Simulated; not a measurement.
# Se3Lu4Au4, r2SCAN: a self-consistent calculation at fixed positions

Program: an electronic-structure code (development build), plane waves with its own PAW datasets. The cell is a crystal's, with a point defect. It was generated, and needn't be a real material.

## Input

Lengths are in Å, energies in eV and positions fractional. Keys for the starting density, mixing and convergence are left out.

```yaml
crystal:
  lattice:
    - [-2.941437, 6.371271, 3.162978]
    - [3.335848, -3.081102, 6.511299]
    - [3.226338, 3.256787, 0.142598]
  atoms:
    - { symbol: Se, position: [0.983985, 0.025834, 0.896815] }
    - { symbol: Se, position: [0.968434, 0.450099, 0.538781] }
    - { symbol: Se, position: [0.531966, 0.255836, 0.243777] }
    - { symbol: Lu, position: [0.243567, 0.344637, 0.942542] }
    - { symbol: Lu, position: [0.25437, 0.883527, 0.43333] }
    - { symbol: Lu, position: [0.727308, 0.128247, 0.558572] }
    - { symbol: Lu, position: [0.706401, 0.589658, 0.154622] }
    - { symbol: Au, position: [0.168622, 0.190115, 0.44896] }
    - { symbol: Au, position: [0.151112, 0.658188, 0.893567] }
    - { symbol: Au, position: [0.606962, 0.964343, 0.211588] }
    - { symbol: Au, position: [0.631254, 0.402737, 0.673957] }
kpoints:
  mp_grid: { grid: [3, 3, 4], shift: [0.5, 0.5, 0.0] }
magnetization:
  spin_polarized: false
scf:
  occupations: { method: fermi_dirac, width: 0.1444 }
  lower_state_search: "off"
hamiltonian:
  pseudopotentials: { kind: paw }
  xc: r2scan
total_charge: -2
basis:
  ecutwfc: 500
```

## Result

- Free energy: -128034.8974 eV per cell, -11639.5361 eV per atom (its zero depends on the PAW datasets)
- Energy extrapolated to zero smearing: -128034.7173 eV per cell
- Valence electrons: 226
- k-points at the start of the run: 19
- Spin: not polarised

Electrons near each atom are the smooth valence density's integral over a sphere (radii in Å: Se 1.40, Lu 1.40, Au 1.40). The spheres may overlap, only waves up to 11 Å⁻¹ are summed, and the values aren't ionic charges.

| Atom | Electrons |
|---|---|
| Se 1 | 15.41 |
| Se 2 | 15.28 |
| Se 3 | 15.54 |
| Lu 4 | 23.23 |
| Lu 5 | 23.18 |
| Lu 6 | 23.36 |
| Lu 7 | 22.95 |
| Au 8 | 18.58 |
| Au 9 | 18.07 |
| Au 10 | 18.34 |
| Au 11 | 18.54 |

Long-wave Fourier components of the smooth valence density, as its integral over the cell times exp(-iG·r), in electrons:

| h k l | d, Å | Re | Im |
|---|---|---|---|
| 0 1 0 | 7.815 | 0.35 | -37.8 |
| 1 0 0 | 7.156 | -1.31 | 0.50 |
| 1 -1 0 | 5.790 | -9.97 | -15.3 |
| 1 1 0 | 4.881 | 4.65 | 2.97 |
| 1 0 1 | 4.417 | 11.9 | 23.6 |
| 0 0 1 | 4.305 | -14.5 | -9.09 |
| 0 1 1 | 3.941 | -13.5 | 3.52 |
| 0 2 0 | 3.908 | 13.5 | 1.55 |
| 1 -1 1 | 3.848 | 28.9 | 9.87 |
| 1 1 1 | 3.842 | -37.0 | 57.9 |
| 1 -2 0 | 3.704 | -29.5 | 52.9 |
| 0 1 -1 | 3.621 | -38.0 | 34.5 |
| 2 0 0 | 3.578 | -46.9 | -63.9 |
| 2 -1 0 | 3.485 | 9.94 | 9.75 |

This state isn't known to be the ground state.
